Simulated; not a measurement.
# Ba3In2Cl2O5F2S2Ho2, PBE: a self-consistent calculation at fixed positions

Program: an electronic-structure code (development build), plane waves with its own PAW datasets. The cell is a stack of two films. It was generated, and needn't be a real material.

## Input

Lengths are in Å, energies in eV and positions fractional. Keys for the starting density, mixing and convergence are left out.

```yaml
crystal:
  lattice:
    - [4.188934, -0.054676, -0.060974]
    - [0.054676, -4.05952, 0.022294]
    - [-0.312084, -0.114106, 20.625783]
  atoms:
    - { symbol: Ba, position: [0.069962, 0.813568, 0.329721] }
    - { symbol: Ba, position: [0.107646, 0.816992, 0.560584] }
    - { symbol: Ba, position: [0.08195, 0.848433, 0.115948] }
    - { symbol: In, position: [0.580877, 0.337466, 0.231306] }
    - { symbol: In, position: [0.595321, 0.296355, 0.457673] }
    - { symbol: Cl, position: [0.629867, 0.311043, 0.060885] }
    - { symbol: Cl, position: [0.707296, 0.311003, 0.611656] }
    - { symbol: O, position: [0.609289, 0.831408, 0.221457] }
    - { symbol: O, position: [0.097799, 0.233008, 0.219052] }
    - { symbol: O, position: [0.618888, 0.759587, 0.479365] }
    - { symbol: O, position: [0.069417, 0.292862, 0.468963] }
    - { symbol: O, position: [0.564135, 0.299899, 0.343868] }
    - { symbol: F, position: [0.972804, 0.807694, 0.942682] }
    - { symbol: F, position: [0.541662, 0.284125, 0.948523] }
    - { symbol: S, position: [0.051877, 0.29583, 0.847439] }
    - { symbol: S, position: [0.538003, 0.782627, 0.764539] }
    - { symbol: Ho, position: [0.003543, 0.29585, 0.728469] }
    - { symbol: Ho, position: [0.538387, 0.769239, 0.873841] }
kpoints:
  mp_grid: { grid: [4, 5, 1], shift: [0.0, 0.0, 0.5] }
magnetization:
  spin_polarized: false
scf:
  occupations: { method: fermi_dirac }
  lower_state_search: "off"
hamiltonian:
  pseudopotentials: { kind: paw }
  xc: pbe
basis:
  ecutwfc: 420
```

## Result

- Free energy: -60112.1496 eV per cell, -3339.5639 eV per atom (its zero depends on the PAW datasets)
- Energy extrapolated to zero smearing: -60111.4593 eV per cell
- Valence electrons: 168
- k-points at the start of the run: 11
- Spin: not polarised

Electrons near each atom are the smooth valence density's integral over a sphere (radii in Å: Ba 1.40, In 1.40, Cl 1.28, O 0.95, F 0.96, S 1.32, Ho 1.40). The spheres may overlap, only waves up to 11 Å⁻¹ are summed, and the values aren't ionic charges.

| Atom | Electrons |
|---|---|
| Ba 1 | 7.34 |
| Ba 2 | 7.45 |
| Ba 3 | 7.37 |
| In 4 | 11.74 |
| In 5 | 11.80 |
| Cl 6 | 6.23 |
| Cl 7 | 6.33 |
| O 8 | 5.68 |
| O 9 | 5.63 |
| O 10 | 5.69 |
| O 11 | 5.66 |
| O 12 | 5.56 |
| F 13 | 6.63 |
| F 14 | 6.61 |
| S 15 | 5.32 |
| S 16 | 5.51 |
| Ho 17 | 19.01 |
| Ho 18 | 18.98 |

Long-wave Fourier components of the smooth valence density, as its integral over the cell times exp(-iG·r), in electrons:

| h k l | d, Å | Re | Im |
|---|---|---|---|
| 0 0 1 | 20.618 | -0.14 | 6.43 |
| 0 0 2 | 10.309 | -11.1 | 19.5 |
| 0 0 3 | 6.873 | -22.4 | 10.3 |
| 0 0 4 | 5.154 | 14.7 | 19.3 |
| 1 0 0 | 4.186 | -9.81 | 19.5 |
| 1 0 -1 | 4.127 | -8.21 | -12.9 |
| 0 0 5 | 4.124 | -20.6 | -6.84 |
| 1 0 1 | 4.079 | -7.13 | 12.0 |
| 0 1 0 | 4.058 | -5.45 | -16.8 |
| 0 1 1 | 3.991 | 0.00 | 14.1 |
| 0 1 -1 | 3.973 | 11.3 | 18.9 |
| 1 0 -2 | 3.920 | -6.78 | 26.0 |
| 1 0 2 | 3.839 | -14.5 | -17.7 |
| 0 1 2 | 3.791 | -10.7 | 11.5 |

This state isn't known to be the ground state.
